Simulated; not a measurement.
# F4Cu, PBE: a self-consistent calculation at fixed positions

Program: an electronic-structure code (development build), plane waves with its own PAW datasets. The system is an isolated atom, molecule or cluster in a periodic box.

## Input

Lengths are in Å, energies in eV and positions fractional. Keys for the starting density, mixing and convergence are left out.

```yaml
crystal:
  lattice:
    - [11.739667, 0.0, 0.0]
    - [0.0, 12.318192, 0.0]
    - [0.0, 0.0, 10.531856]
  atoms:
    - { symbol: F, position: [0.636030345, 0.538351047, 0.405710282] }
    - { symbol: F, position: [0.528789052, 0.346875762, 0.465431521] }
    - { symbol: F, position: [0.466354642, 0.653124238, 0.542962624] }
    - { symbol: Cu, position: [0.496695409, 0.499699942, 0.504707704] }
    - { symbol: F, position: [0.363969655, 0.456418048, 0.594289718] }
kpoints:
  mp_grid: { grid: [1, 1, 1], shift: [0.0, 0.0, 0.0] }
magnetization:
  spin_polarized: false
scf:
  occupations: { method: fermi_dirac, width: 0.0114 }
  lower_state_search: "off"
hamiltonian:
  pseudopotentials: { kind: paw }
  xc: pbe
basis:
  ecutwfc: 420
```

## Result

- Free energy: -9850.5707 eV per cell, -1970.1141 eV per atom (its zero depends on the PAW datasets)
- Energy extrapolated to zero smearing: -9850.5557 eV per cell
- Valence electrons: 47
- k-points at the start of the run: 1
- Spin: not polarised

Electrons near each atom are the smooth valence density's integral over a sphere (radii in Å: F 0.96, Cu 1.40). The spheres may overlap, only waves up to 11 Å⁻¹ are summed, and the values aren't ionic charges.

| Atom | Electrons |
|---|---|
| F 1 | 6.46 |
| F 2 | 6.46 |
| F 3 | 6.47 |
| Cu 4 | 18.47 |
| F 5 | 6.49 |

Long-wave Fourier components of the smooth valence density, as its integral over the cell times exp(-iG·r), in electrons:

| h k l | d, Å | Re | Im |
|---|---|---|---|
| 0 1 0 | 12.318 | -39.7 | -0.25 |
| 1 0 0 | 11.740 | -41.0 | -0.59 |
| 0 0 1 | 10.532 | -43.0 | 0.89 |
| 1 1 0 | 8.498 | 33.7 | 0.65 |
| 1 -1 0 | 8.498 | 34.6 | 0.24 |
| 0 1 1 | 8.005 | 35.5 | -0.41 |
| 0 1 -1 | 8.005 | 37.0 | 0.97 |
| 1 0 1 | 7.840 | 44.5 | -0.31 |
| 1 0 -1 | 7.840 | 31.6 | 1.40 |
| 1 1 1 | 6.614 | -36.1 | 0.01 |
| 1 1 -1 | 6.614 | -27.1 | -1.36 |
| 1 -1 1 | 6.614 | -39.0 | 0.49 |
| 1 -1 -1 | 6.614 | -24.5 | -0.85 |
| 0 2 0 | 6.159 | 24.1 | 0.44 |

This state isn't known to be the ground state.
